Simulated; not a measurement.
# Cr4Sb2O8, PBE: a self-consistent calculation at fixed positions

Program: an electronic-structure code (development build), plane waves with its own PAW datasets. The cell is a known structure type with other elements put in, at an estimated volume. It was generated, and needn't be a real material.

## Input

Lengths are in Å, energies in eV and positions fractional. Keys for the starting density, mixing and convergence are left out.

```yaml
crystal:
  lattice:
    - [-3.036196, 0.0, 5.104976]
    - [3.036196, 0.0, 5.104976]
    - [3.036196, 5.946645, 0.0]
  atoms:
    - { symbol: Cr, position: [0.48148, 0.48148, 0.25] }
    - { symbol: Cr, position: [0.76852, 0.76852, 0.25] }
    - { symbol: Cr, position: [0.51852, 0.51852, 0.75] }
    - { symbol: Cr, position: [0.23148, 0.23148, 0.75] }
    - { symbol: Sb, position: [0.125, 0.125, 0.25] }
    - { symbol: Sb, position: [0.875, 0.875, 0.75] }
    - { symbol: O, position: [0.3222, 0.1386, 0.0968] }
    - { symbol: O, position: [0.1386, 0.3222, 0.4032] }
    - { symbol: O, position: [0.2646, 0.7746, 0.4032] }
    - { symbol: O, position: [0.7746, 0.2646, 0.0968] }
    - { symbol: O, position: [0.6778, 0.8614, 0.9032] }
    - { symbol: O, position: [0.8614, 0.6778, 0.5968] }
    - { symbol: O, position: [0.7354, 0.2254, 0.5968] }
    - { symbol: O, position: [0.2254, 0.7354, 0.9032] }
kpoints:
  mp_grid: { grid: [4, 4, 3], shift: [0.0, 0.0, 0.0] }
magnetization:
  spin_polarized: false
scf:
  occupations: { method: gaussian, width: 0.1616 }
  lower_state_search: "off"
hamiltonian:
  pseudopotentials: { kind: paw }
  xc: pbe
basis:
  ecutwfc: 420
```

## Result

- Free energy: -31000.1239 eV per cell, -2214.2946 eV per atom (its zero depends on the PAW datasets)
- Energy extrapolated to zero smearing: -30999.9458 eV per cell
- Valence electrons: 134
- k-points at the start of the run: 17
- Spin: not polarised

Electrons near each atom are the smooth valence density's integral over a sphere (radii in Å: Cr 1.40, Sb 1.40, O 0.95). The spheres may overlap, only waves up to 11 Å⁻¹ are summed, and the values aren't ionic charges.

| Atom | Electrons |
|---|---|
| Cr 1 | 13.03 |
| Cr 2 | 13.03 |
| Cr 3 | 13.03 |
| Cr 4 | 13.03 |
| Sb 5 | 15.51 |
| Sb 6 | 15.51 |
| O 7 | 5.84 |
| O 8 | 5.84 |
| O 9 | 5.84 |
| O 10 | 5.84 |
| O 11 | 5.84 |
| O 12 | 5.84 |
| O 13 | 5.84 |
| O 14 | 5.84 |

Long-wave Fourier components of the smooth valence density, as its integral over the cell times exp(-iG·r), in electrons:

| h k l | d, Å | Re | Im |
|---|---|---|---|
| 0 1 0 | 4.779 | -1.32 | 0.00 |
| 0 1 1 | 4.779 | 1.32 | 0.00 |
| 1 0 0 | 4.779 | -1.32 | 0.00 |
| 1 0 -1 | 4.779 | -1.32 | 0.00 |
| 1 1 1 | 3.873 | -16.7 | 0.00 |
| 1 1 -1 | 3.873 | 16.7 | 0.00 |
| 0 1 -1 | 3.157 | 10.9 | 0.00 |
| 0 1 2 | 3.157 | -10.9 | 0.00 |
| 1 0 1 | 3.157 | -10.9 | 0.00 |
| 1 0 -2 | 3.157 | -10.9 | 0.00 |
| 0 0 2 | 2.973 | -42.5 | 0.00 |
| 1 2 0 | 2.880 | -39.8 | 0.00 |
| 1 2 1 | 2.880 | -39.8 | 0.00 |
| 2 1 0 | 2.880 | -39.8 | 0.00 |

This state isn't known to be the ground state.
